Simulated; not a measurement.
# Ir3Mn9N3Ca2Cl2F2, r2SCAN: a self-consistent calculation at fixed positions

Program: an electronic-structure code (development build), plane waves with its own PAW datasets. The cell is a stack of two films. It was generated, and needn't be a real material.

## Input

Lengths are in Å, energies in eV and positions fractional. Keys for the starting density, mixing and convergence are left out.

```yaml
crystal:
  lattice:
    - [3.891515, -0.044436, 0.072868]
    - [0.044436, -3.855885, -0.004855]
    - [0.362077, 0.024125, 19.086141]
  atoms:
    - { symbol: Ir, position: [0.729252, 0.285771, 0.050218] }
    - { symbol: Ir, position: [0.725039, 0.288737, 0.258095] }
    - { symbol: Ir, position: [0.706431, 0.282154, 0.45776] }
    - { symbol: Mn, position: [0.236595, 0.78628, 0.047382] }
    - { symbol: Mn, position: [0.242104, 0.773277, 0.252004] }
    - { symbol: Mn, position: [0.221258, 0.798962, 0.457809] }
    - { symbol: Mn, position: [0.217644, 0.287542, 0.151967] }
    - { symbol: Mn, position: [0.227896, 0.287859, 0.356465] }
    - { symbol: Mn, position: [0.231545, 0.288162, 0.561277] }
    - { symbol: Mn, position: [0.734826, 0.795332, 0.15233] }
    - { symbol: Mn, position: [0.724002, 0.76459, 0.354221] }
    - { symbol: Mn, position: [0.735407, 0.786326, 0.561871] }
    - { symbol: "N", position: [0.236483, 0.780795, 0.151953] }
    - { symbol: "N", position: [0.229729, 0.777767, 0.356209] }
    - { symbol: "N", position: [0.24093, 0.794999, 0.55837] }
    - { symbol: Ca, position: [0.786096, 0.838088, 0.957452] }
    - { symbol: Ca, position: [0.27435, 0.33023, 0.814926] }
    - { symbol: Cl, position: [0.765439, 0.847401, 0.755982] }
    - { symbol: Cl, position: [0.277618, 0.356729, 0.660938] }
    - { symbol: F, position: [0.785592, 0.336239, 0.888723] }
    - { symbol: F, position: [0.272823, 0.840468, 0.885846] }
kpoints:
  mp_grid: { grid: [5, 5, 1], shift: [0.5, 0.5, 0.0] }
magnetization:
  spin_polarized: false
scf:
  occupations: { method: fermi_dirac, width: 0.0227 }
  lower_state_search: "off"
hamiltonian:
  pseudopotentials: { kind: paw }
  xc: r2scan
basis:
  ecutwfc: 500
```

## Result

- Free energy: -79569.1521 eV per cell, -3789.0072 eV per atom (its zero depends on the PAW datasets)
- Energy extrapolated to zero smearing: -79569.1311 eV per cell
- Valence electrons: 249
- k-points at the start of the run: 13
- Spin: not polarised

Electrons near each atom are the smooth valence density's integral over a sphere (radii in Å: Ir 1.40, Mn 1.40, N 1.02, Ca 1.40, Cl 1.28, F 0.96). The spheres may overlap, only waves up to 11 Å⁻¹ are summed, and the values aren't ionic charges.

| Atom | Electrons |
|---|---|
| Ir 1 | 16.02 |
| Ir 2 | 15.95 |
| Ir 3 | 15.92 |
| Mn 4 | 14.67 |
| Mn 5 | 15.07 |
| Mn 6 | 15.08 |
| Mn 7 | 15.08 |
| Mn 8 | 15.15 |
| Mn 9 | 15.57 |
| Mn 10 | 15.01 |
| Mn 11 | 15.10 |
| Mn 12 | 14.76 |
| N 13 | 5.20 |
| N 14 | 5.20 |
| N 15 | 5.10 |
| Ca 16 | 8.92 |
| Ca 17 | 8.39 |
| Cl 18 | 6.26 |
| Cl 19 | 6.49 |
| F 20 | 6.76 |
| F 21 | 6.76 |

Long-wave Fourier components of the smooth valence density, as its integral over the cell times exp(-iG·r), in electrons:

| h k l | d, Å | Re | Im |
|---|---|---|---|
| 0 0 1 | 19.076 | -14.3 | -58.6 |
| 0 0 2 | 9.538 | 19.9 | -2.92 |
| 0 0 3 | 6.359 | -18.1 | 1.90 |
| 0 0 4 | 4.769 | -7.32 | -23.8 |
| 1 0 0 | 3.889 | -0.13 | -10.6 |
| 0 1 0 | 3.855 | 1.44 | 10.3 |
| 1 0 1 | 3.839 | 2.43 | 10.2 |
| 0 0 5 | 3.815 | 2.65 | 8.49 |
| 1 0 -1 | 3.783 | 3.30 | 9.91 |
| 0 1 -1 | 3.781 | -4.05 | 2.61 |
| 0 1 1 | 3.776 | 10.7 | 1.60 |
| 1 0 2 | 3.649 | -3.65 | 5.45 |
| 0 1 -2 | 3.578 | 5.46 | 6.12 |
| 0 1 2 | 3.570 | 6.83 | 5.75 |

This state isn't known to be the ground state.
